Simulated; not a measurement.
# Ti8O16, PBE +U: a self-consistent calculation at fixed positions

Program: an electronic-structure code (development build), plane waves with its own PAW datasets. The cell is a crystal's, with a point defect. It was generated, and needn't be a real material.

## Input

Lengths are in Å, energies in eV and positions fractional. Keys for the starting density, mixing and convergence are left out.

```yaml
crystal:
  lattice:
    - [4.62624448, 4.62624448, 0.0]
    - [-4.62624448, 4.62624448, 0.0]
    - [0.0, 0.0, 5.96785538]
  atoms:
    - { symbol: Ti, position: [0.0, 0.0, 0.0], spin: 1.0 }
    - { symbol: Ti, position: [0.0, 0.0, 0.5] }
    - { symbol: Ti, position: [0.5, 0.5, 0.0] }
    - { symbol: Ti, position: [0.5, 0.5, 0.5] }
    - { symbol: Ti, position: [0.5, 0.0, 0.25] }
    - { symbol: Ti, position: [0.5, 0.0, 0.75] }
    - { symbol: Ti, position: [0.0, 0.5, 0.25] }
    - { symbol: Ti, position: [0.0, 0.5, 0.75] }
    - { symbol: O, position: [0.316422383, 0.0, 0.0] }
    - { symbol: O, position: [0.304, 0.0, 0.5] }
    - { symbol: O, position: [0.804, 0.5, 0.0] }
    - { symbol: O, position: [0.804, 0.5, 0.5] }
    - { symbol: O, position: [0.683577617, 0.0, 0.0] }
    - { symbol: O, position: [0.696, 0.0, 0.5] }
    - { symbol: O, position: [0.196, 0.5, 0.0] }
    - { symbol: O, position: [0.196, 0.5, 0.5] }
    - { symbol: O, position: [0.5, 0.696, 0.25] }
    - { symbol: O, position: [0.5, 0.696, 0.75] }
    - { symbol: O, position: [0.0, 0.204097125, 0.260327965] }
    - { symbol: O, position: [0.0, 0.204097125, 0.739672035] }
    - { symbol: O, position: [0.5, 0.304, 0.25] }
    - { symbol: O, position: [0.5, 0.304, 0.75] }
    - { symbol: O, position: [0.0, 0.795902875, 0.260327965] }
    - { symbol: O, position: [0.0, 0.795902875, 0.739672035] }
kpoints:
  mp_grid: { grid: [3, 3, 3], shift: [0.0, 0.0, 0.5] }
magnetization:
  spin_polarized: true
scf:
  occupations: { method: fermi_dirac, width: 0.0816 }
hamiltonian:
  pseudopotentials: { kind: paw }
  xc: pbe
  hubbard:
    projectors: all-electron-ortho-atomic
    sites: [{ species: Ti, l: d, u_eff: 4.18 }]
basis:
  ecutwfc: 420
total_charge: -1
```

## Result

- Free energy: -29070.5630 eV per cell, -1211.2735 eV per atom (its zero depends on the PAW datasets)
- Energy extrapolated to zero smearing: -29070.5626 eV per cell
- Valence electrons: 193
- k-points at the start of the run: 8
- Spin: collinear
- Total spin moment of the cell: about 1.0 μB

Electrons near each atom are the smooth valence density's integral over a sphere (radii in Å: Ti 1.40, O 0.95). The spheres may overlap, only waves up to 11 Å⁻¹ are summed, and the values aren't ionic charges. The spin moments are the program's own, from other spheres that don't overlap.

| Atom | Electrons | Spin moment, μB |
|---|---|---|
| Ti 1 | 11.36 | 0.70 |
| Ti 2 | 11.82 | 0.02 |
| Ti 3 | 11.75 | 0.00 |
| Ti 4 | 11.76 | 0.00 |
| Ti 5 | 11.91 | 0.00 |
| Ti 6 | 11.91 | 0.00 |
| Ti 7 | 11.90 | 0.01 |
| Ti 8 | 11.90 | 0.01 |
| O 9 | 5.82 | -0.01 |
| O 10 | 5.81 | 0.00 |
| O 11 | 5.80 | 0.00 |
| O 12 | 5.80 | 0.00 |
| O 13 | 5.82 | -0.01 |
| O 14 | 5.81 | 0.00 |
| O 15 | 5.80 | 0.00 |
| O 16 | 5.80 | 0.00 |
| O 17 | 5.80 | 0.00 |
| O 18 | 5.80 | 0.00 |
| O 19 | 5.80 | 0.00 |
| O 20 | 5.80 | 0.00 |
| O 21 | 5.80 | 0.00 |
| O 22 | 5.80 | 0.00 |
| O 23 | 5.80 | 0.00 |
| O 24 | 5.80 | 0.00 |

Long-wave Fourier components of the smooth valence density, as its integral over the cell times exp(-iG·r), in electrons:

| h k l | d, Å | Re | Im |
|---|---|---|---|
| 0 1 0 | 6.543 | -1.03 | 0.00 |
| 1 0 0 | 6.543 | -0.62 | 0.00 |
| 0 0 1 | 5.968 | -1.43 | 0.00 |
| 1 1 0 | 4.626 | -1.74 | 0.00 |
| 1 -1 0 | 4.626 | -1.74 | 0.00 |
| 0 1 1 | 4.409 | -0.30 | 0.00 |
| 0 1 -1 | 4.409 | -0.30 | 0.00 |
| 1 0 1 | 4.409 | -2.08 | 0.00 |
| 1 0 -1 | 4.409 | -2.08 | 0.00 |
| 1 1 1 | 3.656 | -1.00 | 0.00 |
| 1 1 -1 | 3.656 | -1.00 | 0.00 |
| 1 -1 1 | 3.656 | -1.00 | 0.00 |
| 1 -1 -1 | 3.656 | -1.00 | 0.00 |
| 0 2 0 | 3.271 | 67.3 | 0.00 |

This state isn't known to be the ground state.
